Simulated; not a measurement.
# Pd10In6, PBE: a self-consistent calculation at fixed positions

Program: an electronic-structure code (development build), plane waves with its own PAW datasets. The cell is disordered. It was generated, and needn't be a real material.

## Input

Lengths are in Å, energies in eV and positions fractional. Keys for the starting density, mixing and convergence are left out.

```yaml
crystal:
  lattice:
    - [6.618528, -0.498489, -0.362825]
    - [0.076998, 6.701006, 0.174006]
    - [-2.005141, -0.407424, 6.093016]
  atoms:
    - { symbol: Pd, position: [0.058958, 0.730639, 0.202022] }
    - { symbol: Pd, position: [0.68768, 0.574236, 0.932133] }
    - { symbol: Pd, position: [0.362669, 0.493424, 0.277866] }
    - { symbol: Pd, position: [0.235795, 0.916898, 0.958611] }
    - { symbol: In, position: [0.93932, 0.747335, 0.543411] }
    - { symbol: In, position: [0.889228, 0.398641, 0.284143] }
    - { symbol: In, position: [0.127796, 0.540021, 0.870014] }
    - { symbol: In, position: [0.721448, 0.424311, 0.582724] }
    - { symbol: Pd, position: [0.066313, 0.219308, 0.04672] }
    - { symbol: Pd, position: [0.369378, 0.30612, 0.757238] }
    - { symbol: Pd, position: [0.447605, 0.821764, 0.530969] }
    - { symbol: Pd, position: [0.796382, 0.060219, 0.670618] }
    - { symbol: Pd, position: [0.487826, 0.137275, 0.304459] }
    - { symbol: Pd, position: [0.073379, 0.086111, 0.450378] }
    - { symbol: In, position: [0.667172, 0.099051, 0.004333] }
    - { symbol: In, position: [0.593105, 0.79218, 0.209578] }
kpoints:
  mp_grid: { grid: [3, 3, 3], shift: [0.0, 0.5, 0.0] }
magnetization:
  spin_polarized: false
scf:
  occupations: { method: fermi_dirac }
  lower_state_search: "off"
hamiltonian:
  pseudopotentials: { kind: paw }
  xc: pbe
basis:
  ecutwfc: 420
```

## Result

- Free energy: -103311.0877 eV per cell, -6456.9430 eV per atom (its zero depends on the PAW datasets)
- Energy extrapolated to zero smearing: -103310.9758 eV per cell
- Valence electrons: 258
- k-points at the start of the run: 14
- Spin: not polarised

Electrons near each atom are the smooth valence density's integral over a sphere (radii in Å: Pd 1.40, In 1.40). The spheres may overlap, only waves up to 11 Å⁻¹ are summed, and the values aren't ionic charges.

| Atom | Electrons |
|---|---|
| Pd 1 | 17.59 |
| Pd 2 | 17.53 |
| Pd 3 | 17.61 |
| Pd 4 | 17.51 |
| In 5 | 12.01 |
| In 6 | 11.94 |
| In 7 | 11.92 |
| In 8 | 12.00 |
| Pd 9 | 17.62 |
| Pd 10 | 17.33 |
| Pd 11 | 17.33 |
| Pd 12 | 17.59 |
| Pd 13 | 17.59 |
| Pd 14 | 17.40 |
| In 15 | 11.79 |
| In 16 | 11.98 |

Long-wave Fourier components of the smooth valence density, as its integral over the cell times exp(-iG·r), in electrons:

| h k l | d, Å | Re | Im |
|---|---|---|---|
| 0 1 0 | 6.673 | 7.48 | -5.93 |
| 1 0 0 | 6.185 | 1.13 | -5.68 |
| 0 0 1 | 5.987 | 2.90 | -17.0 |
| 1 0 -1 | 5.383 | 20.2 | -10.7 |
| 1 -1 0 | 4.744 | 0.70 | -5.05 |
| 0 1 -1 | 4.621 | -20.6 | -4.54 |
| 1 1 0 | 4.354 | 3.61 | -3.54 |
| 0 1 1 | 4.308 | -2.77 | -0.14 |
| 1 -1 -1 | 4.213 | -4.87 | -14.8 |
| 1 1 -1 | 4.166 | -3.98 | -10.8 |
| 1 0 1 | 3.687 | -4.76 | -11.6 |
| 1 -1 1 | 3.365 | -2.43 | 6.60 |
| 0 2 0 | 3.337 | -0.09 | -13.5 |
| 2 0 -1 | 3.272 | -18.3 | 0.98 |

This state isn't known to be the ground state.
